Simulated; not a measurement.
# Pd3Gd, PBE: a self-consistent calculation at fixed positions

Program: an electronic-structure code (development build), plane waves with its own PAW datasets. The cell is a known structure type with other elements put in, then strained and with its atoms displaced. It was generated, and needn't be a real material.

## Input

Lengths are in Å, energies in eV and positions fractional. Keys for the starting density, mixing and convergence are left out.

```yaml
crystal:
  lattice:
    - [4.156622, 0.042318, 0.07564]
    - [0.042318, 3.92261, 0.10055]
    - [0.07564, 0.10055, 4.102639]
  atoms:
    - { symbol: Pd, position: [0.001293, 0.519256, 0.534838] }
    - { symbol: Pd, position: [0.479572, 0.99599, 0.501422] }
    - { symbol: Pd, position: [0.492605, 0.465176, 0.012235] }
    - { symbol: Gd, position: [0.057186, 0.020355, 0.984655] }
kpoints:
  mp_grid: { grid: [4, 5, 5], shift: [0.0, 0.0, 0.5] }
magnetization:
  spin_polarized: false
scf:
  occupations: { method: fermi_dirac }
  lower_state_search: "off"
hamiltonian:
  pseudopotentials: { kind: paw }
  xc: pbe
basis:
  ecutwfc: 420
```

## Result

- Free energy: -30245.9169 eV per cell, -7561.4792 eV per atom (its zero depends on the PAW datasets)
- Energy extrapolated to zero smearing: -30245.4816 eV per cell
- Valence electrons: 72
- k-points at the start of the run: 51
- Spin: not polarised

Electrons near each atom are the smooth valence density's integral over a sphere (radii in Å: Pd 1.40, Gd 1.40). The spheres may overlap, only waves up to 11 Å⁻¹ are summed, and the values aren't ionic charges.

| Atom | Electrons |
|---|---|
| Pd 1 | 17.41 |
| Pd 2 | 17.43 |
| Pd 3 | 17.44 |
| Gd 4 | 16.22 |

Long-wave Fourier components of the smooth valence density, as its integral over the cell times exp(-iG·r), in electrons:

| h k l | d, Å | Re | Im |
|---|---|---|---|
| 1 0 0 | 4.154 | -1.74 | -7.28 |
| 0 0 1 | 4.097 | -0.82 | 3.40 |
| 0 1 0 | 3.918 | -0.75 | -2.63 |
| 1 0 1 | 2.970 | -1.26 | 1.62 |
| 0 1 1 | 2.905 | -1.66 | -5.91 |
| 1 1 0 | 2.879 | -2.47 | -2.08 |
| 1 0 -1 | 2.866 | -1.93 | -6.67 |
| 1 -1 0 | 2.823 | -1.41 | -6.60 |
| 0 1 -1 | 2.764 | -0.94 | -4.66 |
| 1 1 1 | 2.426 | 35.5 | -3.31 |
| 1 -1 -1 | 2.337 | 34.4 | 0.53 |
| 1 -1 1 | 2.312 | 34.6 | -3.41 |
| 1 1 -1 | 2.290 | 32.6 | 0.91 |
| 2 0 0 | 2.077 | 28.4 | -1.94 |

This state isn't known to be the ground state.
